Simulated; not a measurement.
# Ge4La4, a composed functional: a self-consistent calculation at fixed positions

Program: an electronic-structure code (development build), plane waves with its own PAW datasets. The cell is strained, with displaced atoms. It was generated, and needn't be a real material.

## Input

Lengths are in Å, energies in eV and positions fractional. Keys for the starting density, mixing and convergence are left out.

```yaml
crystal:
  lattice:
    - [4.51241, -0.010535, -0.021055]
    - [2.272111, -6.82198, 0.010851]
    - [0.031151, 0.02095, -6.693574]
  atoms:
    - { symbol: Ge, position: [0.396791, 0.192224, 0.445279] }
    - { symbol: Ge, position: [0.609913, 0.791092, 0.943773] }
    - { symbol: Ge, position: [0.596728, 0.799781, 0.545464] }
    - { symbol: Ge, position: [0.400558, 0.183429, 0.050168] }
    - { symbol: La, position: [0.061014, 0.880063, 0.251965] }
    - { symbol: La, position: [0.958274, 0.092206, 0.749779] }
    - { symbol: La, position: [0.226027, 0.548849, 0.744146] }
    - { symbol: La, position: [0.768046, 0.454577, 0.265999] }
kpoints:
  mp_grid: { grid: [4, 3, 3], shift: [0.0, 0.5, 0.5] }
magnetization:
  spin_polarized: false
scf:
  occupations: { method: fermi_dirac }
  lower_state_search: "off"
hamiltonian:
  pseudopotentials: { kind: paw }
  xc: { exchange: r2scan, correlation: pbesol }
basis:
  ecutwfc: 500
```

## Result

- Free energy: -42339.9061 eV per cell, -5292.4883 eV per atom (its zero depends on the PAW datasets)
- Energy extrapolated to zero smearing: -42339.8206 eV per cell
- Valence electrons: 100
- k-points at the start of the run: 19
- Spin: not polarised

Electrons near each atom are the smooth valence density's integral over a sphere (radii in Å: Ge 1.40, La 1.40). The spheres may overlap, only waves up to 11 Å⁻¹ are summed, and the values aren't ionic charges.

| Atom | Electrons |
|---|---|
| Ge 1 | 13.07 |
| Ge 2 | 13.08 |
| Ge 3 | 13.13 |
| Ge 4 | 13.04 |
| La 5 | 8.28 |
| La 6 | 8.28 |
| La 7 | 8.29 |
| La 8 | 8.27 |

Long-wave Fourier components of the smooth valence density, as its integral over the cell times exp(-iG·r), in electrons:

| h k l | d, Å | Re | Im |
|---|---|---|---|
| 0 1 0 | 6.817 | 14.0 | 2.29 |
| 0 0 1 | 6.693 | -1.48 | -0.21 |
| 0 1 -1 | 4.791 | 10.6 | 0.21 |
| 0 1 1 | 4.761 | -8.96 | 0.04 |
| 1 1 0 | 4.290 | -24.0 | -1.45 |
| 1 0 0 | 4.278 | -23.0 | -0.48 |
| 1 1 1 | 3.623 | 0.27 | 0.99 |
| 1 0 1 | 3.622 | -0.74 | 1.01 |
| 1 1 -1 | 3.600 | -1.14 | -0.09 |
| 1 0 -1 | 3.587 | 1.42 | -0.28 |
| 0 2 0 | 3.408 | -22.3 | -3.22 |
| 0 0 2 | 3.347 | 14.5 | 2.31 |
| 1 2 0 | 3.209 | 10.9 | 1.52 |
| 1 -1 0 | 3.194 | 13.4 | -1.57 |

This state isn't known to be the ground state.
